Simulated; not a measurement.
# Ba2O6ZnW, a composed functional: a self-consistent calculation at fixed positions

Program: an electronic-structure code (development build), plane waves with its own PAW datasets. The cell is a known structure type with other elements put in, at an estimated volume. It was generated, and needn't be a real material.

## Input

Lengths are in Å, energies in eV and positions fractional. Keys for the starting density, mixing and convergence are left out.

```yaml
crystal:
  lattice:
    - [0.0, 4.093514, 4.093514]
    - [4.093514, 0.0, 4.093514]
    - [4.093514, 4.093514, 0.0]
  atoms:
    - { symbol: Ba, position: [0.25, 0.25, 0.25] }
    - { symbol: Ba, position: [0.75, 0.75, 0.75] }
    - { symbol: O, position: [0.75, 0.25, 0.25] }
    - { symbol: O, position: [0.25, 0.75, 0.25] }
    - { symbol: O, position: [0.25, 0.75, 0.75] }
    - { symbol: O, position: [0.75, 0.25, 0.75] }
    - { symbol: O, position: [0.25, 0.25, 0.75] }
    - { symbol: O, position: [0.75, 0.75, 0.25] }
    - { symbol: Zn, position: [0.0, 0.0, 0.0] }
    - { symbol: W, position: [0.5, 0.5, 0.5] }
kpoints:
  mp_grid: { grid: [2, 2, 2], shift: [0, 0, 0] }
magnetization:
  spin_polarized: false
scf:
  occupations: { method: fermi_dirac }
hamiltonian:
  pseudopotentials: { kind: paw }
  xc: { exchange: pbesol, correlation: pbesol, exx: { coeff: 0.134 } }
basis:
  ecutwfc: 420
```

## Result

The hybrid ran on the mesh above. Its free energy and density were then corrected to a 4×4×4 mesh, by adding the change that a PBEsol run showed between the two meshes.

- Free energy: -28696.5590 eV per cell, -2869.6559 eV per atom (its zero depends on the PAW datasets)
- Valence electrons: 82
- k-points at the start of the run: 3
- Spin: not polarised

Electrons near each atom are the smooth valence density's integral over a sphere (radii in Å: Ba 1.40, O 0.95, Zn 1.40, W 1.40). The spheres may overlap, only waves up to 11 Å⁻¹ are summed, and the values aren't ionic charges.

| Atom | Electrons |
|---|---|
| Ba 1 | 7.37 |
| Ba 2 | 7.37 |
| O 3 | 5.66 |
| O 4 | 5.66 |
| O 5 | 5.66 |
| O 6 | 5.66 |
| O 7 | 5.66 |
| O 8 | 5.66 |
| Zn 9 | 11.83 |
| W 10 | 12.54 |

Long-wave Fourier components of the smooth valence density, as its integral over the cell times exp(-iG·r), in electrons:

| h k l | d, Å | Re | Im |
|---|---|---|---|
| 0 0 1 | 4.727 | -0.09 | 0.00 |
| 0 1 0 | 4.727 | -0.09 | 0.00 |
| 1 0 0 | 4.727 | -0.09 | 0.00 |
| 1 1 1 | 4.727 | -0.09 | 0.00 |
| 0 1 1 | 4.093 | 18.6 | 0.00 |
| 1 0 1 | 4.093 | 18.6 | 0.00 |
| 1 1 0 | 4.093 | 18.6 | 0.00 |
| 0 1 -1 | 2.895 | 12.6 | 0.00 |
| 1 0 -1 | 2.895 | 12.6 | 0.00 |
| 1 1 2 | 2.895 | 12.6 | 0.00 |
| 1 2 1 | 2.895 | 12.6 | 0.00 |
| 1 -1 0 | 2.895 | 12.6 | 0.00 |
| 2 1 1 | 2.895 | 12.6 | 0.00 |
| 0 1 2 | 2.469 | 2.04 | 0.00 |

This state isn't known to be the ground state.
